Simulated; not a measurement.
# HgC4S2, PBE: a self-consistent calculation at fixed positions

Program: an electronic-structure code (development build), plane waves with its own PAW datasets. The cell is a crystal's, with a point defect. It was generated, and needn't be a real material.

## Input

Lengths are in Å, energies in eV and positions fractional. Keys for the starting density, mixing and convergence are left out.

```yaml
crystal:
  lattice:
    - [4.60656, -0.023085, -0.12184]
    - [-0.023085, 4.683414, 0.035222]
    - [-0.12184, 0.035222, 4.798661]
  atoms:
    - { symbol: Hg, position: [0.987455, 0.981262, 0.95201] }
    - { symbol: C, position: [0.980526, 0.440873, 0.49941] }
    - { symbol: S, position: [0.491466, 0.026713, 0.501896] }
    - { symbol: C, position: [0.277048, 0.309045, 0.244117] }
    - { symbol: S, position: [0.263247, 0.74738, 0.799318] }
    - { symbol: C, position: [0.720132, 0.748211, 0.245686] }
    - { symbol: C, position: [0.704572, 0.308516, 0.75955] }
kpoints:
  mp_grid: { grid: [4, 4, 4], shift: [0.5, 0.5, 0.0] }
magnetization:
  spin_polarized: false
scf:
  occupations: { method: fermi_dirac }
  lower_state_search: "off"
hamiltonian:
  pseudopotentials: { kind: paw }
  xc: pbe
basis:
  ecutwfc: 420
```

## Result

- Free energy: -16600.8171 eV per cell, -2371.5453 eV per atom (its zero depends on the PAW datasets)
- Energy extrapolated to zero smearing: -16600.7625 eV per cell
- Valence electrons: 48
- k-points at the start of the run: 32
- Spin: not polarised

Electrons near each atom are the smooth valence density's integral over a sphere (radii in Å: Hg 1.40, C 1.06, S 1.32). The spheres may overlap, only waves up to 11 Å⁻¹ are summed, and the values aren't ionic charges.

| Atom | Electrons |
|---|---|
| Hg 1 | 19.40 |
| C 2 | 3.20 |
| S 3 | 5.42 |
| C 4 | 3.26 |
| S 5 | 6.26 |
| C 6 | 3.25 |
| C 7 | 3.39 |

Long-wave Fourier components of the smooth valence density, as its integral over the cell times exp(-iG·r), in electrons:

| h k l | d, Å | Re | Im |
|---|---|---|---|
| 0 0 1 | 4.793 | 10.0 | 5.74 |
| 0 1 0 | 4.683 | 14.7 | 1.57 |
| 1 0 0 | 4.602 | 12.6 | 0.29 |
| 1 0 -1 | 3.409 | 13.1 | -3.88 |
| 0 1 1 | 3.374 | 11.3 | 7.70 |
| 0 1 -1 | 3.326 | 12.8 | -0.44 |
| 1 -1 0 | 3.298 | 8.31 | -0.91 |
| 1 1 0 | 3.267 | 9.15 | 2.12 |
| 1 0 1 | 3.237 | 12.8 | 3.91 |
| 1 -1 -1 | 2.779 | 12.5 | 3.73 |
| 1 1 -1 | 2.734 | 14.9 | -8.21 |
| 1 1 1 | 2.667 | 14.9 | 13.3 |
| 1 -1 1 | 2.659 | 15.6 | -4.28 |
| 0 0 2 | 2.397 | 5.21 | 6.49 |

This state isn't known to be the ground state.
